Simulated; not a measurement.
# Au2S8Cu2, PBE: a self-consistent calculation at fixed positions

Program: an electronic-structure code (development build), plane waves with its own PAW datasets. The cell is a known structure type with other elements put in, then strained and with its atoms displaced. It was generated, and needn't be a real material.

## Input

Lengths are in Å, energies in eV and positions fractional. Keys for the starting density, mixing and convergence are left out.

```yaml
crystal:
  lattice:
    - [4.017437, 0.027999, -0.007698]
    - [0.048288, 7.005727, 0.018709]
    - [-0.452109, 0.017262, 7.584533]
  atoms:
    - { symbol: Au, position: [0.495871, 0.003982, 0.00399] }
    - { symbol: Au, position: [0.494327, 0.494353, 0.994995] }
    - { symbol: S, position: [0.076248, 0.254045, 0.632435] }
    - { symbol: S, position: [0.926872, 0.747764, 0.364774] }
    - { symbol: S, position: [0.413156, 0.005429, 0.693777] }
    - { symbol: S, position: [0.596279, 0.500422, 0.306836] }
    - { symbol: S, position: [0.575486, 0.004179, 0.298197] }
    - { symbol: S, position: [0.399548, 0.496189, 0.69612] }
    - { symbol: Cu, position: [0.975339, 0.252776, 0.342115] }
    - { symbol: Cu, position: [0.025452, 0.751048, 0.663348] }
    - { symbol: S, position: [0.140676, 0.250544, 0.060649] }
    - { symbol: S, position: [0.847048, 0.745296, 0.931352] }
kpoints:
  mp_grid: { grid: [5, 3, 3], shift: [0.0, 0.0, 0.5] }
magnetization:
  spin_polarized: false
scf:
  occupations: { method: fermi_dirac }
  lower_state_search: "off"
hamiltonian:
  pseudopotentials: { kind: paw }
  xc: pbe
basis:
  ecutwfc: 420
```

## Result

- Free energy: -46765.0890 eV per cell, -3897.0908 eV per atom (its zero depends on the PAW datasets)
- Energy extrapolated to zero smearing: -46765.0838 eV per cell
- Valence electrons: 124
- k-points at the start of the run: 23
- Spin: not polarised

Electrons near each atom are the smooth valence density's integral over a sphere (radii in Å: Au 1.40, S 1.32, Cu 1.40). The spheres may overlap, only waves up to 11 Å⁻¹ are summed, and the values aren't ionic charges.

| Atom | Electrons |
|---|---|
| Au 1 | 18.20 |
| Au 2 | 18.16 |
| S 3 | 5.38 |
| S 4 | 5.27 |
| S 5 | 5.35 |
| S 6 | 5.36 |
| S 7 | 5.40 |
| S 8 | 5.45 |
| Cu 9 | 18.82 |
| Cu 10 | 18.82 |
| S 11 | 5.54 |
| S 12 | 5.49 |

Long-wave Fourier components of the smooth valence density, as its integral over the cell times exp(-iG·r), in electrons:

| h k l | d, Å | Re | Im |
|---|---|---|---|
| 0 0 1 | 7.584 | 11.3 | 0.57 |
| 0 1 0 | 7.005 | -0.56 | -1.44 |
| 0 1 1 | 5.160 | -25.5 | -1.10 |
| 0 1 -1 | 5.132 | 26.0 | 0.36 |
| 1 0 0 | 4.010 | 2.15 | -1.15 |
| 0 0 2 | 3.792 | 6.91 | 0.70 |
| 1 0 -1 | 3.638 | -50.6 | -0.91 |
| 0 2 0 | 3.503 | -4.91 | 0.67 |
| 1 1 0 | 3.501 | -3.77 | 0.73 |
| 1 -1 0 | 3.459 | 2.23 | -0.95 |
| 1 0 1 | 3.458 | -28.3 | -0.25 |
| 0 1 2 | 3.342 | 17.0 | -3.96 |
| 0 1 -2 | 3.327 | -17.3 | 0.28 |
| 1 1 -1 | 3.242 | 18.4 | 0.28 |

This state isn't known to be the ground state.
